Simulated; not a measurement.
# Sb2Si2Nb2, PBE: a self-consistent calculation at fixed positions

Program: an electronic-structure code (development build), plane waves with its own PAW datasets. The cell is a known structure type with other elements put in, then strained and with its atoms displaced. It was generated, and needn't be a real material.

## Input

Lengths are in Å, energies in eV and positions fractional. Keys for the starting density, mixing and convergence are left out.

```yaml
crystal:
  lattice:
    - [3.669169, 0.00489, -0.01113]
    - [0.00489, 3.551018, -0.026809]
    - [-0.025185, -0.060664, 8.854961]
  atoms:
    - { symbol: Sb, position: [0.240206, 0.301504, 0.613305] }
    - { symbol: Sb, position: [0.779422, 0.783059, 0.366096] }
    - { symbol: Si, position: [0.750768, 0.312539, 0.998826] }
    - { symbol: Si, position: [0.252564, 0.785066, 0.00172] }
    - { symbol: Nb, position: [0.300813, 0.216388, 0.258847] }
    - { symbol: Nb, position: [0.723769, 0.773617, 0.755386] }
kpoints:
  mp_grid: { grid: [5, 5, 2], shift: [0.0, 0.0, 0.0] }
magnetization:
  spin_polarized: false
scf:
  occupations: { method: fermi_dirac }
  lower_state_search: "off"
hamiltonian:
  pseudopotentials: { kind: paw }
  xc: pbe
basis:
  ecutwfc: 420
```

## Result

- Free energy: -23346.1155 eV per cell, -3891.0192 eV per atom (its zero depends on the PAW datasets)
- Energy extrapolated to zero smearing: -23346.0808 eV per cell
- Valence electrons: 64
- k-points at the start of the run: 26
- Spin: not polarised

Electrons near each atom are the smooth valence density's integral over a sphere (radii in Å: Sb 1.40, Si 1.40, Nb 1.40). The spheres may overlap, only waves up to 11 Å⁻¹ are summed, and the values aren't ionic charges.

| Atom | Electrons |
|---|---|
| Sb 1 | 13.26 |
| Sb 2 | 13.40 |
| Si 3 | 3.42 |
| Si 4 | 3.43 |
| Nb 5 | 11.49 |
| Nb 6 | 11.32 |

Long-wave Fourier components of the smooth valence density, as its integral over the cell times exp(-iG·r), in electrons:

| h k l | d, Å | Re | Im |
|---|---|---|---|
| 0 0 1 | 8.854 | -13.2 | -1.28 |
| 0 0 2 | 4.427 | -13.9 | 1.74 |
| 1 0 0 | 3.669 | -1.50 | 0.12 |
| 0 1 0 | 3.551 | 1.51 | 0.45 |
| 1 0 -1 | 3.397 | -0.19 | 1.44 |
| 1 0 1 | 3.383 | -2.95 | 1.87 |
| 0 1 -1 | 3.312 | 2.50 | 5.39 |
| 0 1 1 | 3.279 | -1.02 | -2.62 |
| 0 0 3 | 2.951 | 14.2 | 2.29 |
| 1 0 -2 | 2.833 | 19.3 | -3.13 |
| 1 0 2 | 2.817 | -13.4 | -1.65 |
| 0 1 -2 | 2.789 | 12.7 | -6.62 |
| 0 1 2 | 2.751 | -18.4 | 2.42 |
| 1 1 0 | 2.555 | -24.4 | 5.02 |

This state isn't known to be the ground state.
